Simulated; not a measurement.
# Li2Yb2F7, r2SCAN: a self-consistent calculation at fixed positions

Program: an electronic-structure code (development build), plane waves with its own PAW datasets. The cell is a crystal's, with a point defect. It was generated, and needn't be a real material.

## Input

Lengths are in Å, energies in eV and positions fractional. Keys for the starting density, mixing and convergence are left out.

```yaml
crystal:
  lattice:
    - [-0.0298, 4.904844, -0.028987]
    - [5.024419, -0.0298, -0.065851]
    - [2.565219, 2.467415, -5.498221]
  atoms:
    - { symbol: Li, position: [0.350881, 0.123849, 0.770523] }
    - { symbol: Li, position: [0.592181, 0.896917, 0.281534] }
    - { symbol: Yb, position: [0.898483, 0.623298, 0.761862] }
    - { symbol: Yb, position: [0.139887, 0.391486, 0.218919] }
    - { symbol: F, position: [0.871948, 0.662927, 0.092843] }
    - { symbol: F, position: [0.167782, 0.007043, 0.596379] }
    - { symbol: F, position: [0.550132, 0.252812, 0.090193] }
    - { symbol: F, position: [0.718913, 0.37685, 0.580186] }
    - { symbol: F, position: [0.130443, 0.318038, 0.942397] }
    - { symbol: F, position: [0.810463, 0.93609, 0.438812] }
    - { symbol: F, position: [0.46262, 0.782257, 0.885268] }
kpoints:
  mp_grid: { grid: [4, 4, 4], shift: [0.0, 0.0, 0.5] }
magnetization:
  spin_polarized: false
scf:
  occupations: { method: fermi_dirac }
  lower_state_search: standard
hamiltonian:
  pseudopotentials: { kind: paw }
  xc: r2scan
basis:
  ecutwfc: 500
```

## Result

- Free energy: -33709.0066 eV per cell, -3064.4551 eV per atom (its zero depends on the PAW datasets)
- Energy extrapolated to zero smearing: -33708.8055 eV per cell
- Valence electrons: 103
- k-points at the start of the run: 32
- Spin: not polarised

Electrons near each atom are the smooth valence density's integral over a sphere (radii in Å: Li 1.40, Yb 1.40, F 0.96). The spheres may overlap, only waves up to 11 Å⁻¹ are summed, and the values aren't ionic charges.

| Atom | Electrons |
|---|---|
| Li 1 | 4.31 |
| Li 2 | 3.59 |
| Yb 3 | 22.39 |
| Yb 4 | 22.39 |
| F 5 | 6.82 |
| F 6 | 6.82 |
| F 7 | 6.83 |
| F 8 | 6.75 |
| F 9 | 6.85 |
| F 10 | 6.78 |
| F 11 | 6.80 |

Long-wave Fourier components of the smooth valence density, as its integral over the cell times exp(-iG·r), in electrons:

| h k l | d, Å | Re | Im |
|---|---|---|---|
| 0 0 1 | 5.449 | 10.3 | 4.46 |
| 0 1 1 | 4.607 | -37.9 | 0.31 |
| 0 1 0 | 4.518 | -23.0 | -1.72 |
| 1 0 1 | 4.492 | -16.8 | -6.68 |
| 1 0 0 | 4.453 | 25.8 | 3.34 |
| 1 -1 0 | 3.531 | 0.27 | -6.41 |
| 1 1 1 | 3.488 | -2.80 | 6.13 |
| 0 1 2 | 2.980 | 8.13 | 2.42 |
| 1 -1 -1 | 2.976 | -34.7 | 8.96 |
| 1 1 2 | 2.973 | 34.8 | -7.44 |
| 1 -1 1 | 2.950 | 27.6 | 1.74 |
| 1 0 2 | 2.936 | -17.4 | 1.90 |
| 0 1 -1 | 2.908 | 5.39 | -2.76 |
| 1 1 0 | 2.903 | -37.2 | 1.67 |

This state isn't known to be the ground state.
